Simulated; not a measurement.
# Se2TbRb, a composed functional: a self-consistent calculation at fixed positions

Program: an electronic-structure code (development build), plane waves with its own PAW datasets. The cell is a known structure type with other elements put in, at an estimated volume. It was generated, and needn't be a real material.

## Input

Lengths are in Å, energies in eV and positions fractional. Keys for the starting density, mixing and convergence are left out.

```yaml
crystal:
  lattice:
    - [4.22875834, 0.0, 0.0]
    - [-2.11437866, 3.66221584, 0.0]
    - [0.0, -2.44147386, 7.99990645]
  atoms:
    - { symbol: Se, position: [0.2322, 0.4644, 0.6966], spin: 0.0 }
    - { symbol: Se, position: [0.7678, 0.5356, 0.3034], spin: 0.0 }
    - { symbol: Tb, position: [0.5, 0.0, 0.5], spin: 6.0 }
    - { symbol: Rb, position: [0.0, 0.0, 0.0], spin: 0.0 }
kpoints:
  mp_grid: { grid: [5, 5, 3], shift: [0, 0, 0] }
magnetization:
  spin_polarized: true
scf:
  occupations: { method: fermi_dirac }
hamiltonian:
  pseudopotentials: { kind: paw }
  xc: { preset: r2scan0, exx: 0.176 }
basis:
  ecutwfc: 500
```

## Result

- Free energy: -24196.4197 eV per cell, -6049.1049 eV per atom (its zero depends on the PAW datasets)
- Energy extrapolated to zero smearing: -24196.4197 eV per cell
- Valence electrons: 60
- k-points at the start of the run: 24
- Spin: collinear
- Total spin moment of the cell: about 6.0 μB

Electrons near each atom are the smooth valence density's integral over a sphere (radii in Å: Se 1.40, Tb 1.40, Rb 1.40). The spheres may overlap, only waves up to 11 Å⁻¹ are summed, and the values aren't ionic charges. The spin moments are the program's own, from other spheres that don't overlap.

| Atom | Electrons | Spin moment, μB |
|---|---|---|
| Se 1 | 15.17 | -0.03 |
| Se 2 | 15.17 | -0.03 |
| Tb 3 | 16.53 | 6.02 |
| Rb 4 | 7.46 | 0.00 |

Long-wave Fourier components of the smooth valence density, as its integral over the cell times exp(-iG·r), in electrons:

| h k l | d, Å | Re | Im |
|---|---|---|---|
| 0 0 1 | 8.000 | -19.4 | 0.00 |
| 0 0 2 | 4.000 | -0.90 | 0.00 |
| 1 -1 0 | 3.620 | -5.06 | 0.00 |
| 0 1 -1 | 3.620 | -5.06 | 0.00 |
| 1 0 0 | 3.620 | -5.06 | 0.00 |
| 0 1 0 | 3.503 | -5.80 | 0.00 |
| 1 -1 1 | 3.503 | -5.80 | 0.00 |
| 1 0 -1 | 3.503 | -5.80 | 0.00 |
| 0 1 -2 | 3.126 | 36.5 | 0.00 |
| 1 0 1 | 3.126 | 36.5 | 0.00 |
| 1 -1 -1 | 3.126 | 36.5 | 0.00 |
| 0 1 1 | 2.912 | 4.21 | 0.00 |
| 1 0 -2 | 2.912 | 4.21 | 0.00 |
| 1 -1 2 | 2.912 | 4.21 | 0.00 |

This state isn't known to be the ground state. A hybrid can settle in a wrong state on a partly filled d or f shell, so these values are doubtful.
